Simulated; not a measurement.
# PPbLi2, LDA: a self-consistent calculation at fixed positions

Program: an electronic-structure code (development build), plane waves with its own PAW datasets. The cell is a known structure type with other elements put in, at an estimated volume, with no exact symmetry. It was generated, and needn't be a real material.

## Input

Lengths are in Å, energies in eV and positions fractional. Keys for the starting density, mixing and convergence are left out.

```yaml
crystal:
  lattice:
    - [-0.08432059, 3.4730923, 3.67348274]
    - [3.42736124, 0.03071799, 3.55844415]
    - [3.36318492, 3.29387739, 0.09489431]
  atoms:
    - { symbol: P, position: [0.986007, 0.050459, 0.967034] }
    - { symbol: Pb, position: [0.487804, 0.512496, 0.522755] }
    - { symbol: Li, position: [0.24502, 0.265475, 0.256909] }
    - { symbol: Li, position: [0.723521, 0.770593, 0.770447] }
kpoints:
  mp_grid: { grid: [4, 5, 5], shift: [0.5, 0.0, 0.5] }
magnetization:
  spin_polarized: false
scf:
  occupations: { method: fermi_dirac }
  lower_state_search: "off"
hamiltonian:
  pseudopotentials: { kind: paw }
  xc: lda
basis:
  ecutwfc: 420
```

## Result

- Free energy: -12732.3726 eV per cell, -3183.0932 eV per atom (its zero depends on the PAW datasets)
- Energy extrapolated to zero smearing: -12732.3485 eV per cell
- Valence electrons: 25
- k-points at the start of the run: 50
- Spin: not polarised

Electrons near each atom are the smooth valence density's integral over a sphere (radii in Å: P 1.39, Pb 1.40, Li 1.40). The spheres may overlap, only waves up to 11 Å⁻¹ are summed, and the values aren't ionic charges.

| Atom | Electrons |
|---|---|
| P 1 | 4.08 |
| Pb 2 | 12.00 |
| Li 3 | 2.60 |
| Li 4 | 2.58 |

Long-wave Fourier components of the smooth valence density, as its integral over the cell times exp(-iG·r), in electrons:

| h k l | d, Å | Re | Im |
|---|---|---|---|
| 1 0 0 | 4.136 | -7.09 | -0.52 |
| 1 1 1 | 3.999 | -6.55 | 1.31 |
| 0 1 0 | 3.959 | -6.69 | -0.15 |
| 0 0 1 | 3.856 | -6.34 | 1.87 |
| 1 1 0 | 3.563 | 7.10 | -0.53 |
| 0 1 1 | 3.435 | 6.72 | -1.34 |
| 1 0 1 | 3.361 | 6.55 | 0.06 |
| 2 1 1 | 2.522 | 10.4 | -0.35 |
| 1 0 -1 | 2.478 | 9.91 | 1.78 |
| 1 2 1 | 2.469 | 9.82 | -2.31 |
| 1 -1 0 | 2.456 | 9.85 | 1.96 |
| 0 1 -1 | 2.375 | 9.42 | -0.11 |
| 1 1 2 | 2.352 | 9.13 | -2.01 |
| 2 1 0 | 2.179 | -4.02 | -0.41 |

This state isn't known to be the ground state.
